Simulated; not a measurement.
# F5Rb2KCr, a composed functional: a self-consistent calculation at fixed positions

Program: an electronic-structure code (development build), plane waves with its own PAW datasets. The cell is a crystal's, with a point defect. It was generated, and needn't be a real material.

## Input

Lengths are in Å, energies in eV and positions fractional. Keys for the starting density, mixing and convergence are left out.

```yaml
crystal:
  lattice:
    - [0.055069, 4.433373, 4.387529]
    - [4.362043, -0.011618, 4.454216]
    - [4.360514, 4.498531, -0.01009]
  atoms:
    - { symbol: F, position: [0.746216, 0.246577, 0.241316] }
    - { symbol: F, position: [0.215608, 0.784086, 0.213218] }
    - { symbol: F, position: [0.211779, 0.798419, 0.784594] }
    - { symbol: F, position: [0.78827, 0.214973, 0.805239] }
    - { symbol: F, position: [0.225424, 0.230989, 0.759916] }
    - { symbol: Rb, position: [0.255557, 0.274877, 0.24111] }
    - { symbol: Rb, position: [0.750766, 0.744579, 0.782689] }
    - { symbol: K, position: [0.536346, 0.475024, 0.469117] }
    - { symbol: Cr, position: [0.967702, 0.036764, 0.993253] }
kpoints:
  mp_grid: { grid: [4, 4, 4], shift: [0.5, 0.5, 0.5] }
magnetization:
  spin_polarized: false
scf:
  occupations: { method: fermi_dirac }
  lower_state_search: "off"
hamiltonian:
  pseudopotentials: { kind: paw }
  xc: { exchange: { pbe: 0.81, rpbe: 0.19 }, correlation: lyp }
basis:
  ecutwfc: 420
```

## Result

- Free energy: -15510.0664 eV per cell, -1723.3407 eV per atom (its zero depends on the PAW datasets)
- Energy extrapolated to zero smearing: -15509.8522 eV per cell
- Valence electrons: 76
- k-points at the start of the run: 32
- Spin: not polarised

Electrons near each atom are the smooth valence density's integral over a sphere (radii in Å: F 0.96, Rb 1.40, K 1.40, Cr 1.40). The spheres may overlap, only waves up to 11 Å⁻¹ are summed, and the values aren't ionic charges.

| Atom | Electrons |
|---|---|
| F 1 | 6.77 |
| F 2 | 6.68 |
| F 3 | 6.70 |
| F 4 | 6.83 |
| F 5 | 6.70 |
| Rb 6 | 7.44 |
| Rb 7 | 7.44 |
| K 8 | 8.14 |
| Cr 9 | 14.52 |

Long-wave Fourier components of the smooth valence density, as its integral over the cell times exp(-iG·r), in electrons:

| h k l | d, Å | Re | Im |
|---|---|---|---|
| 0 1 0 | 5.121 | 8.96 | -10.3 |
| 0 0 1 | 5.118 | 12.4 | 5.12 |
| 1 1 1 | 5.105 | 12.2 | -7.63 |
| 1 0 0 | 5.020 | 9.82 | -2.54 |
| 1 0 1 | 4.471 | 13.8 | 5.60 |
| 1 1 0 | 4.425 | 25.2 | -1.69 |
| 0 1 1 | 4.333 | 12.5 | 4.10 |
| 0 1 -1 | 3.173 | 19.1 | -4.91 |
| 1 1 2 | 3.131 | 8.78 | 3.98 |
| 2 1 1 | 3.118 | 19.4 | -0.76 |
| 1 2 1 | 3.116 | 18.3 | -2.55 |
| 1 -1 0 | 3.093 | 7.18 | -0.21 |
| 1 0 -1 | 3.076 | 17.6 | -3.06 |
| 1 0 2 | 2.705 | -3.83 | 8.15 |

This state isn't known to be the ground state.
